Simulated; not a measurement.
# ErS2Rb, r2SCAN50: a self-consistent calculation at fixed positions

Program: an electronic-structure code (development build), plane waves with its own PAW datasets. The cell is a known structure type with other elements put in, at an estimated volume. It was generated, and needn't be a real material.

## Input

Lengths are in Å, energies in eV and positions fractional. Keys for the starting density, mixing and convergence are left out.

```yaml
crystal:
  lattice:
    - [4.237104, 0.0, 0.0]
    - [-2.118552, 3.669445, 0.0]
    - [-2.118552, 1.223148, 7.538544]
  atoms:
    - { symbol: Er, position: [0.5, 0.5, 0.5], spin: 3.0 }
    - { symbol: S, position: [0.2337, 0.7663, 0.7011], spin: 0.0 }
    - { symbol: S, position: [0.7663, 0.2337, 0.2989], spin: 0.0 }
    - { symbol: Rb, position: [0.0, 0.0, 0.0], spin: 0.0 }
kpoints:
  mp_grid: { grid: [3, 3, 1], shift: [0, 0, 0] }
magnetization:
  spin_polarized: true
scf:
  occupations: { method: cold, width: 0.0622 }
hamiltonian:
  pseudopotentials: { kind: paw }
  xc: r2scan50
basis:
  ecutwfc: 500
```

## Result

The hybrid ran on the mesh above. Its free energy and density were then corrected to a 5×5×3 mesh, by adding the change that an r2SCAN run showed between the two meshes.

- Free energy: -17188.7750 eV per cell, -4297.1938 eV per atom (its zero depends on the PAW datasets)
- Valence electrons: 43
- Spin: collinear
- Total spin moment of the cell: about 3.0 μB

Electrons near each atom are the smooth valence density's integral over a sphere (radii in Å: Er 1.40, S 1.32, Rb 1.40). The spheres may overlap, only waves up to 11 Å⁻¹ are summed, and the values aren't ionic charges. The spin moments are the program's own, from other spheres that don't overlap.

| Atom | Electrons | Spin moment, μB |
|---|---|---|
| Er 1 | 19.49 | 3.02 |
| S 2 | 5.37 | -0.01 |
| S 3 | 5.37 | -0.01 |
| Rb 4 | 7.47 | 0.00 |

Long-wave Fourier components of the smooth valence density, as its integral over the cell times exp(-iG·r), in electrons:

| h k l | d, Å | Re | Im |
|---|---|---|---|
| 0 0 1 | 7.538 | -15.6 | 0.00 |
| 0 0 2 | 3.769 | 15.4 | 0.00 |
| 1 0 0 | 3.622 | -9.93 | 0.00 |
| 1 -1 -1 | 3.622 | -9.93 | 0.00 |
| 0 1 0 | 3.622 | -9.93 | 0.00 |
| 1 0 -1 | 3.490 | 13.8 | 0.00 |
| 1 -1 0 | 3.490 | 13.8 | 0.00 |
| 0 1 1 | 3.490 | 13.8 | 0.00 |
| 1 0 1 | 3.078 | 24.0 | 0.00 |
| 0 1 -1 | 3.078 | 24.0 | 0.00 |
| 1 -1 -2 | 3.078 | 24.0 | 0.00 |
| 0 1 2 | 2.850 | -7.52 | 0.00 |
| 1 0 -2 | 2.850 | -7.52 | 0.00 |
| 1 -1 1 | 2.850 | -7.53 | 0.00 |

This state isn't known to be the ground state. A hybrid can settle in a wrong state on a partly filled d or f shell, so these values are doubtful.
